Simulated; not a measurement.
# K2In2Te3Se, r2SCAN: a self-consistent calculation at fixed positions

Program: an electronic-structure code (development build), plane waves with its own PAW datasets. The cell is a crystal's, with a point defect. It was generated, and needn't be a real material.

## Input

Lengths are in Å, energies in eV and positions fractional. Keys for the starting density, mixing and convergence are left out.

```yaml
crystal:
  lattice:
    - [-4.306835, 4.516282, 3.756696]
    - [4.112841, -4.410857, 3.404616]
    - [3.953584, 4.057606, -3.632729]
  atoms:
    - { symbol: K, position: [0.211021, 0.256014, 0.002084] }
    - { symbol: K, position: [0.721328, 0.716074, 0.980193] }
    - { symbol: In, position: [0.714098, 0.191123, 0.490084] }
    - { symbol: In, position: [0.229789, 0.746106, 0.502538] }
    - { symbol: Te, position: [0.209084, 0.34296, 0.489123] }
    - { symbol: Te, position: [0.335453, 0.834764, 0.15393] }
    - { symbol: Te, position: [0.790425, 0.681989, 0.470994] }
    - { symbol: Se, position: [0.652736, 0.153141, 0.867329] }
kpoints:
  mp_grid: { grid: [3, 4, 3], shift: [0.0, 0.5, 0.0] }
magnetization:
  spin_polarized: false
scf:
  occupations: { method: fermi_dirac }
  lower_state_search: "off"
hamiltonian:
  pseudopotentials: { kind: paw }
  xc: r2scan
total_charge: 1
basis:
  ecutwfc: 500
```

## Result

- Free energy: -40783.2988 eV per cell, -5097.9124 eV per atom (its zero depends on the PAW datasets)
- Energy extrapolated to zero smearing: -40783.2149 eV per cell
- Valence electrons: 107
- k-points at the start of the run: 18
- Spin: not polarised

Electrons near each atom are the smooth valence density's integral over a sphere (radii in Å: K 1.40, In 1.40, Te 1.40, Se 1.40). The spheres may overlap, only waves up to 11 Å⁻¹ are summed, and the values aren't ionic charges.

| Atom | Electrons |
|---|---|
| K 1 | 7.85 |
| K 2 | 7.83 |
| In 3 | 11.45 |
| In 4 | 11.40 |
| Te 5 | 14.08 |
| Te 6 | 14.27 |
| Te 7 | 14.01 |
| Se 8 | 14.90 |

Long-wave Fourier components of the smooth valence density, as its integral over the cell times exp(-iG·r), in electrons:

| h k l | d, Å | Re | Im |
|---|---|---|---|
| 1 -1 0 | 6.116 | -15.5 | 3.93 |
| 0 0 1 | 5.625 | -16.4 | -3.63 |
| 1 0 0 | 5.555 | -8.79 | -0.02 |
| 1 0 -1 | 5.490 | 2.18 | 2.95 |
| 0 1 -1 | 5.417 | -1.01 | -4.53 |
| 0 1 0 | 5.206 | 3.69 | 1.43 |
| 1 -1 1 | 4.274 | -1.75 | -1.13 |
| 1 -1 -1 | 4.018 | -0.69 | 0.62 |
| 1 1 -1 | 3.576 | 15.7 | -9.44 |
| 2 -1 0 | 3.506 | 31.3 | 1.39 |
| 2 -1 -1 | 3.415 | -20.7 | -0.13 |
| 1 -2 1 | 3.362 | 27.4 | 2.35 |
| 0 1 -2 | 3.254 | -25.6 | -1.24 |
| 1 0 1 | 3.247 | -24.3 | 0.51 |

This state isn't known to be the ground state.
